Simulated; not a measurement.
# K8Au8S8, PBE: a self-consistent calculation at fixed positions

Program: an electronic-structure code (development build), plane waves with its own PAW datasets. The cell is disordered. It was generated, and needn't be a real material.

## Input

Lengths are in Å, energies in eV and positions fractional. Keys for the starting density, mixing and convergence are left out.

```yaml
crystal:
  lattice:
    - [6.843849, 0.546283, -0.814373]
    - [0.231422, 11.837079, 0.77432]
    - [1.3654, 1.645159, 8.239124]
  atoms:
    - { symbol: K, position: [0.772104, 0.481032, 0.466842] }
    - { symbol: K, position: [0.381267, 0.565233, 0.171983] }
    - { symbol: K, position: [0.340899, 0.704199, 0.501501] }
    - { symbol: K, position: [0.467891, 0.091811, 0.884159] }
    - { symbol: K, position: [0.750558, 0.139255, 0.189553] }
    - { symbol: K, position: [0.120785, 0.345357, 0.044952] }
    - { symbol: K, position: [0.296599, 0.823056, 0.858648] }
    - { symbol: K, position: [0.050031, 0.975844, 0.502479] }
    - { symbol: Au, position: [0.268808, 0.346945, 0.544646] }
    - { symbol: Au, position: [0.860243, 0.728957, 0.536024] }
    - { symbol: Au, position: [0.706524, 0.183852, 0.552274] }
    - { symbol: Au, position: [0.021539, 0.914921, 0.129303] }
    - { symbol: Au, position: [0.008822, 0.155618, 0.854006] }
    - { symbol: Au, position: [0.578585, 0.920056, 0.53864] }
    - { symbol: Au, position: [0.721425, 0.341463, 0.848912] }
    - { symbol: Au, position: [0.665967, 0.813098, 0.228968] }
    - { symbol: S, position: [0.034721, 0.243439, 0.404232] }
    - { symbol: S, position: [0.847191, 0.909488, 0.83975] }
    - { symbol: S, position: [0.400981, 0.98476, 0.257102] }
    - { symbol: S, position: [0.526609, 0.325395, 0.312133] }
    - { symbol: S, position: [0.688798, 0.552279, 0.90034] }
    - { symbol: S, position: [0.921889, 0.702308, 0.848299] }
    - { symbol: S, position: [0.363742, 0.147173, 0.405028] }
    - { symbol: S, position: [0.223185, 0.578639, 0.841206] }
kpoints:
  mp_grid: { grid: [3, 2, 3], shift: [0.5, 0.0, 0.0] }
magnetization:
  spin_polarized: false
scf:
  occupations: { method: methfessel_paxton, width: 0.049 }
  lower_state_search: "off"
hamiltonian:
  pseudopotentials: { kind: paw }
  xc: pbe
basis:
  ecutwfc: 420
```

## Result

- Free energy: -124714.5115 eV per cell, -5196.4380 eV per atom (its zero depends on the PAW datasets)
- Energy extrapolated to zero smearing: -124714.5115 eV per cell
- Valence electrons: 272
- k-points at the start of the run: 10
- Spin: not polarised

Electrons near each atom are the smooth valence density's integral over a sphere (radii in Å: K 1.40, Au 1.40, S 1.32). The spheres may overlap, only waves up to 11 Å⁻¹ are summed, and the values aren't ionic charges.

| Atom | Electrons |
|---|---|
| K 1 | 7.83 |
| K 2 | 7.87 |
| K 3 | 7.86 |
| K 4 | 7.85 |
| K 5 | 7.91 |
| K 6 | 7.86 |
| K 7 | 7.87 |
| K 8 | 7.90 |
| Au 9 | 17.67 |
| Au 10 | 17.72 |
| Au 11 | 17.70 |
| Au 12 | 17.68 |
| Au 13 | 17.69 |
| Au 14 | 17.72 |
| Au 15 | 17.71 |
| Au 16 | 17.69 |
| S 17 | 5.22 |
| S 18 | 5.08 |
| S 19 | 5.16 |
| S 20 | 5.24 |
| S 21 | 5.09 |
| S 22 | 5.09 |
| S 23 | 5.13 |
| S 24 | 5.17 |

Long-wave Fourier components of the smooth valence density, as the integral over the cell of the density times exp(-iG·r), in electrons:

| h k l | d, Å | Re | Im |
|---|---|---|---|
| 0 1 0 | 11.425 | 34.4 | -9.65 |
| 0 0 1 | 8.215 | -28.8 | 10.6 |
| 0 1 1 | 7.661 | 20.9 | -14.9 |
| 1 0 0 | 6.880 | 5.04 | 35.7 |
| 1 1 0 | 6.107 | 2.89 | 10.9 |
| 0 1 -1 | 5.985 | -24.1 | 9.66 |
| 0 2 0 | 5.712 | -32.5 | 26.9 |
| 1 -1 0 | 5.702 | 12.4 | 14.6 |
| 0 2 1 | 5.377 | 34.4 | -14.8 |
| 1 0 1 | 5.377 | 18.9 | 2.56 |
| 1 1 1 | 5.357 | 43.9 | -9.63 |
| 1 0 -1 | 5.179 | 27.4 | -23.1 |
| 1 -1 -1 | 4.910 | -7.54 | 18.0 |
| 1 2 0 | 4.573 | -8.09 | -25.0 |

This state isn't known to be the ground state.
